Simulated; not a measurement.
# Lu2Si2Cu, a composed functional: a self-consistent calculation at fixed positions

Program: an electronic-structure code (development build), plane waves with its own PAW datasets. The cell is a known structure type with other elements put in, at an estimated volume. It was generated, and needn't be a real material.

## Input

Lengths are in Å, energies in eV and positions fractional. Keys for the starting density, mixing and convergence are left out.

```yaml
crystal:
  lattice:
    - [0.0, 0.0, 3.982768]
    - [4.188824, -2.818099, 1.991384]
    - [4.188824, 2.818099, -1.991384]
  atoms:
    - { symbol: Lu, position: [0.5, 0.71113, 0.71113] }
    - { symbol: Lu, position: [0.5, 0.28887, 0.28887] }
    - { symbol: Si, position: [0.7893, 0.7107, 0.2893] }
    - { symbol: Si, position: [0.2107, 0.2893, 0.7107] }
    - { symbol: Cu, position: [0.0, 0.0, 0.0], spin: 1.0 }
kpoints:
  mp_grid: { grid: [3, 2, 2], shift: [0, 0, 0] }
magnetization:
  spin_polarized: true
scf:
  occupations: { method: fermi_dirac, width: 0.1083 }
hamiltonian:
  pseudopotentials: { kind: paw }
  xc:
    exchange: hjs_pbesol
    correlation: pbesol
    exx: { coeff: 0.329, omega: 0.251 }
basis:
  ecutwfc: 420
```

## Result

The hybrid ran on the mesh above. Its free energy and density were then corrected to a 6×4×4 mesh, by adding the change that a PBEsol run showed between the two meshes.

- Free energy: -37164.8910 eV per cell, -7432.9782 eV per atom (its zero depends on the PAW datasets)
- Valence electrons: 77
- k-points at the start of the run: 6
- Spin: collinear, with every site's spin moment under 0.01 μB

Electrons near each atom are the smooth valence density's integral over a sphere (radii in Å: Lu 1.40, Si 1.40, Cu 1.40). The spheres may overlap, only waves up to 11 Å⁻¹ are summed, and the values aren't ionic charges.

| Atom | Electrons |
|---|---|
| Lu 1 | 22.88 |
| Lu 2 | 22.88 |
| Si 3 | 3.55 |
| Si 4 | 3.55 |
| Cu 5 | 18.59 |

Long-wave Fourier components of the smooth valence density, as its integral over the cell times exp(-iG·r), in electrons:

| h k l | d, Å | Re | Im |
|---|---|---|---|
| 0 0 1 | 4.676 | 5.59 | 0.00 |
| 0 1 0 | 4.676 | 5.59 | 0.00 |
| 0 1 1 | 4.189 | -14.8 | 0.00 |
| 1 0 -1 | 3.597 | 21.5 | 0.00 |
| 1 1 0 | 3.597 | 21.5 | 0.00 |
| 1 0 0 | 3.253 | -20.1 | 0.00 |
| 1 1 -1 | 3.253 | -20.0 | 0.00 |
| 0 1 -1 | 2.818 | 45.5 | 0.00 |
| 1 0 -2 | 2.569 | 41.3 | 0.00 |
| 1 1 1 | 2.569 | 41.3 | 0.00 |
| 1 2 0 | 2.569 | 41.3 | 0.00 |
| 1 -1 -1 | 2.569 | 41.3 | 0.00 |
| 0 1 2 | 2.502 | 33.4 | 0.00 |
| 0 2 1 | 2.502 | 33.4 | 0.00 |

This state isn't known to be the ground state.
